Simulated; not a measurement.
# O2YMn, a composed functional: a self-consistent calculation at fixed positions

Program: an electronic-structure code (development build), plane waves with its own PAW datasets. The cell is a known structure type with other elements put in, at an estimated volume. It was generated, and needn't be a real material.

## Input

Lengths are in Å, energies in eV and positions fractional. Keys for the starting density, mixing and convergence are left out.

```yaml
crystal:
  lattice:
    - [0.0, 2.98606296, 0.0]
    - [2.93907943, -1.49303148, 0.0]
    - [-0.59486311, 1.49303148, -5.54952602]
  atoms:
    - { symbol: O, position: [0.278, 0.761, 0.205] }
    - { symbol: O, position: [0.722, 0.239, 0.795] }
    - { symbol: "Y", position: [0.5, 0.5, 0.5] }
    - { symbol: Mn, position: [0.0, 0.0, 0.0], spin: 4.5 }
kpoints:
  mp_grid: { grid: [4, 4, 2], shift: [0, 0, 0] }
magnetization:
  spin_polarized: true
scf:
  occupations: { method: fermi_dirac }
  lower_state_search: full
hamiltonian:
  pseudopotentials: { kind: paw }
  xc: { exchange: pbesol, correlation: pbesol, exx: { coeff: 0.228 } }
basis:
  ecutwfc: 420
```

## Result

The hybrid ran on the mesh above. Its free energy and density were then corrected to a 7×6×3 mesh, by adding the change that a PBEsol run showed between the two meshes.

- Free energy: -8815.3628 eV per cell, -2203.8407 eV per atom (its zero depends on the PAW datasets)
- Valence electrons: 38
- Spin: collinear
- Total spin moment of the cell: about 4.3 μB

Electrons near each atom are the smooth valence density's integral over a sphere (radii in Å: O 0.95, Y 1.40, Mn 1.40). The spheres may overlap, only waves up to 11 Å⁻¹ are summed, and the values aren't ionic charges. The spin moments are the program's own, from other spheres that don't overlap.

| Atom | Electrons | Spin moment, μB |
|---|---|---|
| O 1 | 5.73 | 0.10 |
| O 2 | 5.73 | 0.10 |
| Y 3 | 9.10 | -0.12 |
| Mn 4 | 14.54 | 4.03 |

Long-wave Fourier components of the smooth valence density, as its integral over the cell times exp(-iG·r), in electrons:

| h k l | d, Å | Re | Im |
|---|---|---|---|
| 0 0 1 | 5.550 | 7.77 | 0.00 |
| 0 1 0 | 2.922 | 5.71 | 0.00 |
| 0 0 2 | 2.775 | 7.50 | 0.00 |
| 0 1 -1 | 2.707 | 6.47 | 0.00 |
| 1 0 0 | 2.615 | 3.69 | 0.00 |
| 1 -1 1 | 2.615 | 3.69 | 0.00 |
| 1 0 1 | 2.558 | 5.67 | 0.00 |
| 1 -1 0 | 2.558 | 5.67 | 0.00 |
| 0 1 1 | 2.479 | 21.0 | 0.00 |
| 1 0 -1 | 2.211 | 17.9 | 0.00 |
| 1 -1 2 | 2.211 | 17.9 | 0.00 |
| 0 1 -2 | 2.129 | 0.96 | 0.00 |
| 1 0 2 | 2.111 | 2.42 | 0.00 |
| 1 -1 -1 | 2.111 | 2.42 | 0.00 |

This state isn't known to be the ground state.
